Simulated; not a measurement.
# S2TaRb, BLYP: a self-consistent calculation at fixed positions

Program: an electronic-structure code (development build), plane waves with its own PAW datasets. The cell is a known structure type with other elements put in, at an estimated volume, with no exact symmetry. It was generated, and needn't be a real material.

## Input

Lengths are in Å, energies in eV and positions fractional. Keys for the starting density, mixing and convergence are left out.

```yaml
crystal:
  lattice:
    - [2.02371837, 3.49888101, 0.01926358]
    - [-2.02091976, 3.49726578, 0.00181363]
    - [-1.99048981, 1.18708565, 7.26572273]
  atoms:
    - { symbol: S, position: [0.234403, 0.525372, 0.706648] }
    - { symbol: S, position: [0.733323, 0.480752, 0.289369] }
    - { symbol: Ta, position: [0.507907, 0.968133, 0.526542] }
    - { symbol: Rb, position: [0.053974, 0.994148, 0.002698] }
kpoints:
  mp_grid: { grid: [5, 5, 3], shift: [0.0, 0.0, 0.0] }
magnetization:
  spin_polarized: false
scf:
  occupations: { method: gaussian, width: 0.1295 }
  lower_state_search: "off"
hamiltonian:
  pseudopotentials: { kind: paw }
  xc: blyp
basis:
  ecutwfc: 420
```

## Result

- Free energy: -15051.7309 eV per cell, -3762.9327 eV per atom (its zero depends on the PAW datasets)
- Energy extrapolated to zero smearing: -15051.7226 eV per cell
- Valence electrons: 34
- k-points at the start of the run: 38
- Spin: not polarised

Electrons near each atom are the smooth valence density's integral over a sphere (radii in Å: S 1.32, Ta 1.40, Rb 1.40). The spheres may overlap, only waves up to 11 Å⁻¹ are summed, and the values aren't ionic charges.

| Atom | Electrons |
|---|---|
| S 1 | 5.37 |
| S 2 | 5.26 |
| Ta 3 | 10.74 |
| Rb 4 | 7.53 |

Long-wave Fourier components of the smooth valence density, as its integral over the cell times exp(-iG·r), in electrons:

| h k l | d, Å | Re | Im |
|---|---|---|---|
| 0 0 1 | 7.271 | -6.21 | 1.67 |
| 0 0 2 | 3.635 | 6.33 | -2.87 |
| 1 0 0 | 3.464 | -2.89 | -1.25 |
| 0 1 1 | 3.454 | -1.80 | -0.15 |
| 1 1 0 | 3.451 | -1.78 | -2.54 |
| 0 1 0 | 3.337 | 5.62 | 1.77 |
| 1 1 1 | 3.337 | 5.55 | -2.21 |
| 1 0 -1 | 3.325 | 5.65 | -1.17 |
| 1 0 1 | 2.961 | 15.1 | -2.24 |
| 0 1 2 | 2.940 | 15.1 | -0.80 |
| 1 1 -1 | 2.936 | 14.6 | 1.17 |
| 1 1 2 | 2.737 | -0.61 | 0.03 |
| 0 1 -1 | 2.736 | 0.00 | -1.96 |
| 1 0 -2 | 2.717 | 0.14 | -2.53 |

This state isn't known to be the ground state.
